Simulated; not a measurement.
# P12Co4, PBE: a self-consistent calculation at fixed positions

Program: an electronic-structure code (development build), plane waves with its own PAW datasets. The cell is a known structure type with other elements put in, then strained and with its atoms displaced. It was generated, and needn't be a real material.

## Input

Lengths are in Å, energies in eV and positions fractional. Keys for the starting density, mixing and convergence are left out.

```yaml
crystal:
  lattice:
    - [0.033341, 5.493044, -0.036341]
    - [8.005729, -2.696824, -0.018204]
    - [0.024442, 0.0364, -5.570122]
  atoms:
    - { symbol: P, position: [0.514148, 0.51877, 0.708881] }
    - { symbol: P, position: [0.975542, 0.514024, 0.25351] }
    - { symbol: P, position: [0.493747, 0.503482, 0.281101] }
    - { symbol: P, position: [0.001882, 0.51884, 0.747331] }
    - { symbol: Co, position: [0.351663, 0.712367, 0.033198] }
    - { symbol: Co, position: [0.14287, 0.240587, 0.483187] }
    - { symbol: Co, position: [0.603941, 0.22397, 0.96199] }
    - { symbol: Co, position: [0.859842, 0.71842, 0.461347] }
    - { symbol: P, position: [0.145513, 0.333072, 0.977294] }
    - { symbol: P, position: [0.318761, 0.670795, 0.48128] }
    - { symbol: P, position: [0.803358, 0.643512, 0.942162] }
    - { symbol: P, position: [0.697829, 0.348098, 0.437939] }
    - { symbol: P, position: [0.165804, 0.999168, 0.699351] }
    - { symbol: P, position: [0.281538, 0.995267, 0.177691] }
    - { symbol: P, position: [0.819748, 0.989678, 0.305805] }
    - { symbol: P, position: [0.712143, 0.994975, 0.790086] }
kpoints:
  mp_grid: { grid: [4, 3, 3], shift: [0.5, 0.5, 0.5] }
magnetization:
  spin_polarized: false
scf:
  occupations: { method: fermi_dirac }
  lower_state_search: "off"
hamiltonian:
  pseudopotentials: { kind: paw }
  xc: pbe
basis:
  ecutwfc: 420
```

## Result

- Free energy: -29560.8967 eV per cell, -1847.5560 eV per atom (its zero depends on the PAW datasets)
- Energy extrapolated to zero smearing: -29560.6614 eV per cell
- Valence electrons: 128
- k-points at the start of the run: 18
- Spin: not polarised

Electrons near each atom are the smooth valence density's integral over a sphere (radii in Å: P 1.39, Co 1.39). The spheres may overlap, only waves up to 11 Å⁻¹ are summed, and the values aren't ionic charges.

| Atom | Electrons |
|---|---|
| P 1 | 5.09 |
| P 2 | 5.29 |
| P 3 | 5.11 |
| P 4 | 5.12 |
| Co 5 | 16.46 |
| Co 6 | 16.37 |
| Co 7 | 16.31 |
| Co 8 | 16.72 |
| P 9 | 4.37 |
| P 10 | 4.90 |
| P 11 | 5.12 |
| P 12 | 5.03 |
| P 13 | 4.19 |
| P 14 | 4.17 |
| P 15 | 4.18 |
| P 16 | 4.16 |

Long-wave Fourier components of the smooth valence density, as its integral over the cell times exp(-iG·r), in electrons:

| h k l | d, Å | Re | Im |
|---|---|---|---|
| 0 1 0 | 8.022 | -12.6 | 1.46 |
| 0 0 1 | 5.570 | -1.89 | -4.65 |
| 1 0 0 | 5.216 | 0.46 | -1.62 |
| 1 -1 0 | 5.177 | 2.27 | -2.40 |
| 0 1 1 | 4.594 | 9.30 | 1.81 |
| 0 1 -1 | 4.556 | -4.58 | -2.55 |
| 0 2 0 | 4.011 | -35.8 | -19.5 |
| 1 1 0 | 3.855 | -2.16 | 2.11 |
| 1 0 1 | 3.836 | -35.1 | -5.47 |
| 1 -1 1 | 3.810 | -33.6 | 0.90 |
| 1 -2 0 | 3.808 | 1.93 | 1.04 |
| 1 0 -1 | 3.778 | -28.8 | 0.17 |
| 1 -1 -1 | 3.774 | -37.3 | 5.82 |
| 0 2 1 | 3.268 | 0.69 | 0.36 |

This state isn't known to be the ground state.
